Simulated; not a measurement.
# Li6P6, r2SCAN: a self-consistent calculation at fixed positions

Program: an electronic-structure code (development build), plane waves with its own PAW datasets. The cell is a known structure type with other elements put in, at an estimated volume, with no exact symmetry. It was generated, and needn't be a real material.

## Input

Lengths are in Å, energies in eV and positions fractional. Keys for the starting density, mixing and convergence are left out.

```yaml
crystal:
  lattice:
    - [-0.03637478, 3.42957988, 0.0079814]
    - [7.03614846, -1.79084372, 0.02027429]
    - [1.62647919, -0.03774676, -8.43731053]
  atoms:
    - { symbol: Li, position: [0.099035, 0.148976, 0.905699] }
    - { symbol: Li, position: [0.933458, 0.858461, 0.09259] }
    - { symbol: Li, position: [0.620482, 0.253392, 0.578299] }
    - { symbol: Li, position: [0.380026, 0.743541, 0.425587] }
    - { symbol: Li, position: [0.716177, 0.500319, 0.707721] }
    - { symbol: Li, position: [0.279798, 0.507748, 0.282382] }
    - { symbol: P, position: [0.671223, 0.305441, 0.313512] }
    - { symbol: P, position: [0.342419, 0.682202, 0.700958] }
    - { symbol: P, position: [0.680613, 0.312524, 0.955548] }
    - { symbol: P, position: [0.344144, 0.676641, 0.04948] }
    - { symbol: P, position: [0.03046, 0.074601, 0.666251] }
    - { symbol: P, position: [0.962395, 0.932429, 0.32981] }
kpoints:
  mp_grid: { grid: [5, 3, 2], shift: [0.5, 0.0, 0.0] }
magnetization:
  spin_polarized: false
scf:
  occupations: { method: gaussian, width: 0.0769 }
  lower_state_search: "off"
hamiltonian:
  pseudopotentials: { kind: paw }
  xc: r2scan
basis:
  ecutwfc: 500
```

## Result

- Free energy: -5776.6848 eV per cell, -481.3904 eV per atom (its zero depends on the PAW datasets)
- Energy extrapolated to zero smearing: -5776.6759 eV per cell
- Valence electrons: 48
- k-points at the start of the run: 16
- Spin: not polarised

Electrons near each atom are the smooth valence density's integral over a sphere (radii in Å: Li 1.40, P 1.39). The spheres may overlap, only waves up to 11 Å⁻¹ are summed, and the values aren't ionic charges.

| Atom | Electrons |
|---|---|
| Li 1 | 3.44 |
| Li 2 | 3.34 |
| Li 3 | 3.38 |
| Li 4 | 3.21 |
| Li 5 | 3.45 |
| Li 6 | 3.43 |
| P 7 | 4.13 |
| P 8 | 4.15 |
| P 9 | 4.14 |
| P 10 | 4.16 |
| P 11 | 4.15 |
| P 12 | 4.14 |

Long-wave Fourier components of the smooth valence density, as its integral over the cell times exp(-iG·r), in electrons:

| h k l | d, Å | Re | Im |
|---|---|---|---|
| 0 0 1 | 8.443 | -0.47 | 0.00 |
| 0 1 0 | 6.895 | -1.22 | -0.35 |
| 0 1 1 | 5.905 | 1.18 | -0.05 |
| 0 1 -1 | 4.912 | -4.13 | 0.45 |
| 0 0 2 | 4.221 | -2.44 | -0.14 |
| 0 1 2 | 3.941 | 5.66 | -0.14 |
| 0 2 0 | 3.447 | -4.59 | -0.81 |
| 0 2 1 | 3.422 | 5.74 | -0.15 |
| 1 -1 0 | 3.343 | 0.84 | 0.46 |
| 0 1 -2 | 3.335 | -0.67 | -0.57 |
| 1 0 0 | 3.312 | -0.34 | 0.01 |
| 1 -1 -1 | 3.163 | 0.36 | -0.20 |
| 1 0 1 | 3.126 | 1.38 | -0.67 |
| 1 -1 1 | 3.057 | 3.46 | 0.28 |

This state isn't known to be the ground state.
